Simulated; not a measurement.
# SeRb2, PBE: a self-consistent calculation at fixed positions

Program: an electronic-structure code (development build), plane waves with its own PAW datasets. The cell matches entry 1535077 of the Crystallography Open Database, at 1.012 times its volume per atom.

## Input

Lengths are in Å, energies in eV and positions fractional. Keys for the starting density, mixing and convergence are left out.

```yaml
crystal:
  lattice:
    - [0.0, 4.025997, 4.025997]
    - [4.025997, 0.0, 4.025997]
    - [4.025997, 4.025997, 0.0]
  atoms:
    - { symbol: Se, position: [0.0, 0.0, 0.0] }
    - { symbol: Rb, position: [0.25, 0.25, 0.25] }
    - { symbol: Rb, position: [0.75, 0.75, 0.75] }
kpoints:
  mp_grid: { grid: [4, 4, 4], shift: [0.0, 0.0, 0.0] }
magnetization:
  spin_polarized: false
scf:
  occupations: { method: fermi_dirac }
  lower_state_search: "off"
hamiltonian:
  pseudopotentials: { kind: paw }
  xc: pbe
basis:
  ecutwfc: 420
```

## Result

- Free energy: -12006.9653 eV per cell, -4002.3218 eV per atom (its zero depends on the PAW datasets)
- Energy extrapolated to zero smearing: -12006.9653 eV per cell
- Valence electrons: 34
- k-points at the start of the run: 8
- Spin: not polarised

Electrons near each atom are the smooth valence density's integral over a sphere (radii in Å: Se 1.40, Rb 1.40). The spheres may overlap, only waves up to 11 Å⁻¹ are summed, and the values aren't ionic charges.

| Atom | Electrons |
|---|---|
| Se 1 | 14.96 |
| Rb 2 | 7.45 |
| Rb 3 | 7.45 |

Long-wave Fourier components of the smooth valence density, as its integral over the cell times exp(-iG·r), in electrons:

| h k l | d, Å | Re | Im |
|---|---|---|---|
| 0 0 1 | 4.649 | 13.8 | 0.00 |
| 0 1 0 | 4.649 | 13.8 | 0.00 |
| 1 0 0 | 4.649 | 13.8 | 0.00 |
| 1 1 1 | 4.649 | 13.8 | 0.00 |
| 0 1 1 | 4.026 | 1.68 | 0.00 |
| 1 0 1 | 4.026 | 1.68 | 0.00 |
| 1 1 0 | 4.026 | 1.68 | 0.00 |
| 0 1 -1 | 2.847 | 18.2 | 0.00 |
| 1 0 -1 | 2.847 | 18.2 | 0.00 |
| 1 1 2 | 2.847 | 18.2 | 0.00 |
| 1 2 1 | 2.847 | 18.2 | 0.00 |
| 1 -1 0 | 2.847 | 18.2 | 0.00 |
| 2 1 1 | 2.847 | 18.2 | 0.00 |
| 0 1 2 | 2.428 | 9.18 | 0.00 |

This state isn't known to be the ground state.
